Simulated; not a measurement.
# NaRb3Be2F8Cl, r2SCAN: a self-consistent calculation at fixed positions

Program: an electronic-structure code (development build), plane waves with its own PAW datasets. The cell is a crystal's, with a point defect. It was generated, and needn't be a real material.

## Input

Lengths are in Å, energies in eV and positions fractional. Keys for the starting density, mixing and convergence are left out.

```yaml
crystal:
  lattice:
    - [6.007787, -0.067613, -0.100342]
    - [-3.062448, 5.253217, -0.021171]
    - [-0.130609, -0.107227, 7.696375]
  atoms:
    - { symbol: Na, position: [0.016405, 0.013716, 0.991807] }
    - { symbol: Rb, position: [0.991698, 0.993916, 0.504406] }
    - { symbol: Rb, position: [0.349774, 0.675453, 0.15222] }
    - { symbol: Rb, position: [0.660359, 0.32693, 0.854242] }
    - { symbol: Be, position: [0.349504, 0.669182, 0.754318] }
    - { symbol: Be, position: [0.693268, 0.336231, 0.262259] }
    - { symbol: F, position: [0.332686, 0.65657, 0.55678] }
    - { symbol: F, position: [0.653129, 0.297266, 0.457846] }
    - { symbol: F, position: [0.192139, 0.829385, 0.838568] }
    - { symbol: F, position: [0.190452, 0.3684, 0.838481] }
    - { symbol: F, position: [0.609579, 0.814761, 0.826052] }
    - { symbol: F, position: [0.823877, 0.195631, 0.158973] }
    - { symbol: F, position: [0.358299, 0.174299, 0.182228] }
    - { symbol: F, position: [0.8052, 0.616157, 0.175512] }
    - { symbol: Cl, position: [0.980774, 0.519621, 0.476046] }
kpoints:
  mp_grid: { grid: [4, 4, 3], shift: [0.5, 0.5, 0.5] }
magnetization:
  spin_polarized: false
scf:
  occupations: { method: methfessel_paxton, width: 0.2424 }
hamiltonian:
  pseudopotentials: { kind: paw }
  xc: r2scan
total_charge: -2
basis:
  ecutwfc: 500
```

## Result

- Free energy: -19070.6242 eV per cell, -1271.3749 eV per atom (its zero depends on the PAW datasets)
- Energy extrapolated to zero smearing: -19070.6254 eV per cell
- Valence electrons: 105
- k-points at the start of the run: 24
- Spin: not polarised

Electrons near each atom are the smooth valence density's integral over a sphere (radii in Å: Na 1.40, Rb 1.40, Be 1.31, F 0.96, Cl 1.28). The spheres may overlap, only waves up to 11 Å⁻¹ are summed, and the values aren't ionic charges.

| Atom | Electrons |
|---|---|
| Na 1 | 8.46 |
| Rb 2 | 7.53 |
| Rb 3 | 7.52 |
| Rb 4 | 7.52 |
| Be 5 | 5.32 |
| Be 6 | 4.52 |
| F 7 | 6.87 |
| F 8 | 6.95 |
| F 9 | 6.76 |
| F 10 | 6.77 |
| F 11 | 6.85 |
| F 12 | 6.78 |
| F 13 | 6.75 |
| F 14 | 6.78 |
| Cl 15 | 6.97 |

Long-wave Fourier components of the smooth valence density, as its integral over the cell times exp(-iG·r), in electrons:

| h k l | d, Å | Re | Im |
|---|---|---|---|
| 0 0 1 | 7.691 | 10.2 | -0.33 |
| 1 -1 0 | 5.257 | -4.61 | -0.64 |
| 0 1 0 | 5.217 | -2.35 | -1.05 |
| 1 0 0 | 5.153 | 5.29 | -0.98 |
| 0 1 -1 | 4.375 | 17.8 | -2.84 |
| 1 -1 -1 | 4.372 | 18.9 | 0.12 |
| 1 0 -1 | 4.369 | -9.14 | -0.56 |
| 1 -1 1 | 4.309 | -0.07 | 2.27 |
| 0 1 1 | 4.262 | 0.46 | 0.29 |
| 1 0 1 | 4.198 | 9.37 | -3.37 |
| 0 0 2 | 3.845 | 3.26 | 2.09 |
| 1 0 -2 | 3.148 | 13.0 | -0.27 |
| 0 1 -2 | 3.138 | 2.02 | -2.34 |
| 1 -1 -2 | 3.127 | -0.74 | 0.78 |

This state isn't known to be the ground state.
